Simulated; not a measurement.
# Ti2Sb4, PBE0: a self-consistent calculation at fixed positions

Program: an electronic-structure code (development build), plane waves with its own PAW datasets. The cell is a known structure type with other elements put in, at an estimated volume. It was generated, and needn't be a real material.

## Input

Lengths are in Å, energies in eV and positions fractional. Keys for the starting density, mixing and convergence are left out.

```yaml
crystal:
  lattice:
    - [5.28800331, 0.0, 0.0]
    - [0.0, 6.4455345, 0.0]
    - [0.0, 0.0, 3.55083796]
  atoms:
    - { symbol: Ti, position: [0.0, 0.0, 0.0], spin: 1.0 }
    - { symbol: Ti, position: [0.5, 0.5, 0.5], spin: -1.0 }
    - { symbol: Sb, position: [0.2189, 0.3593, 0.0] }
    - { symbol: Sb, position: [0.7811, 0.6407, 0.0] }
    - { symbol: Sb, position: [0.7189, 0.1407, 0.5] }
    - { symbol: Sb, position: [0.2811, 0.8593, 0.5] }
kpoints:
  mp_grid: { grid: [2, 2, 3], shift: [0, 0, 0] }
magnetization:
  spin_polarized: true
scf:
  occupations: { method: fermi_dirac }
hamiltonian:
  pseudopotentials: { kind: paw }
  xc: pbe0
basis:
  ecutwfc: 420
```

## Result

The hybrid ran on the mesh above. Its free energy and density were then corrected to a 4×3×5 mesh, by adding the change that a PBE run showed between the two meshes.

- Free energy: -30947.5658 eV per cell, -5157.9276 eV per atom (its zero depends on the PAW datasets)
- Valence electrons: 84
- k-points at the start of the run: 8
- Spin: collinear
- Total spin moment of the cell: about -0.5 μB

Electrons near each atom are the smooth valence density's integral over a sphere (radii in Å: Ti 1.40, Sb 1.40). The spheres may overlap, only waves up to 11 Å⁻¹ are summed, and the values aren't ionic charges. The spin moments are the program's own, from other spheres that don't overlap.

| Atom | Electrons | Spin moment, μB |
|---|---|---|
| Ti 1 | 11.56 | -0.04 |
| Ti 2 | 11.57 | -0.23 |
| Sb 3 | 13.43 | -0.01 |
| Sb 4 | 13.43 | -0.01 |
| Sb 5 | 13.44 | 0.00 |
| Sb 6 | 13.44 | 0.00 |

Long-wave Fourier components of the smooth valence density, as its integral over the cell times exp(-iG·r), in electrons:

| h k l | d, Å | Re | Im |
|---|---|---|---|
| 1 1 0 | 4.088 | 12.5 | 0.00 |
| 1 -1 0 | 4.088 | 12.5 | 0.00 |
| 0 0 1 | 3.551 | -0.07 | 0.00 |
| 0 2 0 | 3.223 | 8.08 | 0.00 |
| 0 1 1 | 3.110 | -8.09 | 0.00 |
| 0 1 -1 | 3.110 | -8.09 | 0.00 |
| 1 0 1 | 2.948 | 21.1 | 0.00 |
| 1 0 -1 | 2.948 | 21.1 | 0.00 |
| 1 2 0 | 2.752 | 31.8 | 0.00 |
| 1 -2 0 | 2.752 | -31.8 | 0.00 |
| 1 1 1 | 2.681 | -24.3 | 0.00 |
| 1 1 -1 | 2.681 | -24.3 | 0.00 |
| 1 -1 1 | 2.681 | 24.3 | 0.00 |
| 1 -1 -1 | 2.681 | 24.3 | 0.00 |

This state isn't known to be the ground state.
